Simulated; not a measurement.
# Au5Pr, PBE: a self-consistent calculation at fixed positions

Program: an electronic-structure code (development build), plane waves with its own PAW datasets. The cell is a known structure type with other elements put in, then strained and with its atoms displaced. It was generated, and needn't be a real material.

## Input

Lengths are in Å, energies in eV and positions fractional. Keys for the starting density, mixing and convergence are left out.

```yaml
crystal:
  lattice:
    - [2.780165, 4.774552, -0.078044]
    - [-2.787506, 4.778791, -0.056317]
    - [-0.017441, -0.062271, 4.435623]
  atoms:
    - { symbol: Au, position: [0.50059, 0.538482, 0.487487] }
    - { symbol: Au, position: [0.547922, 0.998405, 0.495818] }
    - { symbol: Au, position: [0.056109, 0.467273, 0.51374] }
    - { symbol: Au, position: [0.397764, 0.352954, 0.048163] }
    - { symbol: Au, position: [0.638554, 0.687518, 0.026271] }
    - { symbol: Pr, position: [0.007832, 0.008322, 0.993107] }
kpoints:
  mp_grid: { grid: [4, 4, 4], shift: [0.0, 0.0, 0.0] }
magnetization:
  spin_polarized: false
scf:
  occupations: { method: fermi_dirac }
  lower_state_search: "off"
hamiltonian:
  pseudopotentials: { kind: paw }
  xc: pbe
basis:
  ecutwfc: 420
```

## Result

- Free energy: -72681.0718 eV per cell, -12113.5120 eV per atom (its zero depends on the PAW datasets)
- Energy extrapolated to zero smearing: -72680.7676 eV per cell
- Valence electrons: 108
- k-points at the start of the run: 36
- Spin: not polarised

Electrons near each atom are the smooth valence density's integral over a sphere (radii in Å: Au 1.40, Pr 1.40). The spheres may overlap, only waves up to 11 Å⁻¹ are summed, and the values aren't ionic charges.

| Atom | Electrons |
|---|---|
| Au 1 | 18.26 |
| Au 2 | 18.06 |
| Au 3 | 17.94 |
| Au 4 | 18.19 |
| Au 5 | 18.11 |
| Pr 6 | 10.35 |

Long-wave Fourier components of the smooth valence density, as its integral over the cell times exp(-iG·r), in electrons:

| h k l | d, Å | Re | Im |
|---|---|---|---|
| 0 1 0 | 4.814 | -21.2 | 2.20 |
| 1 0 0 | 4.806 | -29.4 | 1.45 |
| 1 1 0 | 4.775 | -13.4 | 3.80 |
| 0 0 1 | 4.434 | -7.35 | -6.85 |
| 1 1 -1 | 3.296 | 11.3 | -1.53 |
| 1 0 -1 | 3.294 | 1.60 | -4.40 |
| 0 1 -1 | 3.273 | 6.74 | -1.89 |
| 0 1 1 | 3.249 | 5.49 | 3.85 |
| 1 0 1 | 3.226 | 1.17 | 9.38 |
| 1 1 1 | 3.205 | 14.2 | -2.52 |
| 1 -1 0 | 2.784 | 16.7 | 12.0 |
| 1 2 0 | 2.766 | 15.1 | 0.51 |
| 2 1 0 | 2.762 | 10.7 | -5.22 |
| 0 2 0 | 2.407 | 20.6 | 1.56 |

This state isn't known to be the ground state.
